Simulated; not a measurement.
# Sr2GaTaO6, PBE: a self-consistent calculation at fixed positions

Program: an electronic-structure code (development build), plane waves with its own PAW datasets. The cell is strained, with displaced atoms. It was generated, and needn't be a real material.

## Input

Lengths are in Å, energies in eV and positions fractional. Keys for the starting density, mixing and convergence are left out.

```yaml
crystal:
  lattice:
    - [-0.001449, 5.366537, -0.044477]
    - [5.458887, -0.001449, -0.004452]
    - [2.731871, 2.714034, -3.949314]
  atoms:
    - { symbol: Sr, position: [0.750692, 0.238336, 0.511225] }
    - { symbol: Sr, position: [0.254525, 0.745614, 0.507501] }
    - { symbol: Ga, position: [0.998152, 0.009057, 0.989132] }
    - { symbol: Ta, position: [0.510864, 0.501732, 0.001169] }
    - { symbol: O, position: [0.242232, 0.248416, 0.503086] }
    - { symbol: O, position: [0.769273, 0.742834, 0.501411] }
    - { symbol: O, position: [0.218203, 0.277267, 0.007336] }
    - { symbol: O, position: [0.283004, 0.774886, 0.981312] }
    - { symbol: O, position: [0.763594, 0.749251, 0.994207] }
    - { symbol: O, position: [0.738321, 0.227559, 0.993669] }
kpoints:
  mp_grid: { grid: [4, 4, 5], shift: [0.0, 0.0, 0.5] }
magnetization:
  spin_polarized: false
scf:
  occupations: { method: fermi_dirac }
  lower_state_search: "off"
hamiltonian:
  pseudopotentials: { kind: paw }
  xc: pbe
basis:
  ecutwfc: 420
```

## Result

- Free energy: -24220.0351 eV per cell, -2422.0035 eV per atom (its zero depends on the PAW datasets)
- Energy extrapolated to zero smearing: -24220.0351 eV per cell
- Valence electrons: 82
- k-points at the start of the run: 42
- Spin: not polarised

Electrons near each atom are the smooth valence density's integral over a sphere (radii in Å: Sr 1.40, Ga 1.40, Ta 1.40, O 0.95). The spheres may overlap, only waves up to 11 Å⁻¹ are summed, and the values aren't ionic charges.

| Atom | Electrons |
|---|---|
| Sr 1 | 8.12 |
| Sr 2 | 8.10 |
| Ga 3 | 13.50 |
| Ta 4 | 12.41 |
| O 5 | 5.82 |
| O 6 | 5.79 |
| O 7 | 5.81 |
| O 8 | 5.81 |
| O 9 | 5.86 |
| O 10 | 5.85 |

Long-wave Fourier components of the smooth valence density, as its integral over the cell times exp(-iG·r), in electrons:

| h k l | d, Å | Re | Im |
|---|---|---|---|
| 0 1 1 | 4.485 | 1.43 | 0.47 |
| 0 1 0 | 4.478 | 2.30 | -0.43 |
| 1 0 1 | 4.464 | 0.68 | 1.54 |
| 1 0 0 | 4.396 | 2.39 | 0.85 |
| 0 0 1 | 3.924 | 16.5 | 2.27 |
| 1 -1 0 | 3.828 | 16.0 | 2.39 |
| 1 1 1 | 3.826 | 16.1 | -0.06 |
| 1 1 2 | 2.757 | 13.9 | 0.85 |
| 1 -1 1 | 2.755 | 13.9 | 1.40 |
| 0 2 1 | 2.729 | 14.6 | 1.03 |
| 1 -1 -1 | 2.726 | 13.7 | 2.44 |
| 1 1 0 | 2.722 | 13.6 | -0.89 |
| 2 0 1 | 2.683 | 14.0 | -1.94 |
| 1 0 2 | 2.367 | 3.72 | 1.51 |

This state isn't known to be the ground state.
